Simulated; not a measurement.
# AgO2Fe, PBE: a self-consistent calculation at fixed positions

Program: an electronic-structure code (development build), plane waves with its own PAW datasets. The cell matches entry 4331398 of the Crystallography Open Database, at 0.979 times its volume per atom.

## Input

Lengths are in Å, energies in eV and positions fractional. Keys for the starting density, mixing and convergence are left out.

```yaml
crystal:
  lattice:
    - [3.017612, 0.0, 0.0]
    - [-1.508806, 2.613331, 0.0]
    - [-1.508806, 0.871107, 6.152856]
  atoms:
    - { symbol: Ag, position: [0.0, 0.0, 0.0] }
    - { symbol: O, position: [0.1112, 0.8888, 0.3336] }
    - { symbol: O, position: [0.8888, 0.1112, 0.6664] }
    - { symbol: Fe, position: [0.5, 0.5, 0.5] }
kpoints:
  mp_grid: { grid: [7, 7, 3], shift: [0.0, 0.0, 0.0] }
magnetization:
  spin_polarized: false
scf:
  occupations: { method: gaussian, width: 0.1495 }
  lower_state_search: "off"
hamiltonian:
  pseudopotentials: { kind: paw }
  xc: pbe
basis:
  ecutwfc: 420
```

## Result

- Free energy: -13203.7577 eV per cell, -3300.9394 eV per atom (its zero depends on the PAW datasets)
- Energy extrapolated to zero smearing: -13203.7130 eV per cell
- Valence electrons: 47
- k-points at the start of the run: 44
- Spin: not polarised

Electrons near each atom are the smooth valence density's integral over a sphere (radii in Å: Ag 1.40, O 0.95, Fe 1.40). The spheres may overlap, only waves up to 11 Å⁻¹ are summed, and the values aren't ionic charges.

| Atom | Electrons |
|---|---|
| Ag 1 | 18.15 |
| O 2 | 5.63 |
| O 3 | 5.63 |
| Fe 4 | 16.08 |

Long-wave Fourier components of the smooth valence density, as its integral over the cell times exp(-iG·r), in electrons:

| h k l | d, Å | Re | Im |
|---|---|---|---|
| 0 0 1 | 6.153 | -3.11 | 0.00 |
| 0 0 2 | 3.076 | 19.9 | 0.00 |
| 1 0 0 | 2.587 | 6.84 | 0.00 |
| 0 1 0 | 2.587 | 6.84 | 0.00 |
| 1 -1 -1 | 2.587 | 6.84 | 0.00 |
| 1 0 -1 | 2.514 | 22.3 | 0.00 |
| 1 -1 0 | 2.514 | 22.3 | 0.00 |
| 0 1 1 | 2.514 | 22.3 | 0.00 |
| 1 0 1 | 2.274 | 12.7 | 0.00 |
| 0 1 -1 | 2.274 | 12.7 | 0.00 |
| 1 -1 -2 | 2.274 | 12.7 | 0.00 |
| 1 0 -2 | 2.133 | -5.85 | 0.00 |
| 1 -1 1 | 2.133 | -5.85 | 0.00 |
| 0 1 2 | 2.133 | -5.85 | 0.00 |

This state isn't known to be the ground state.
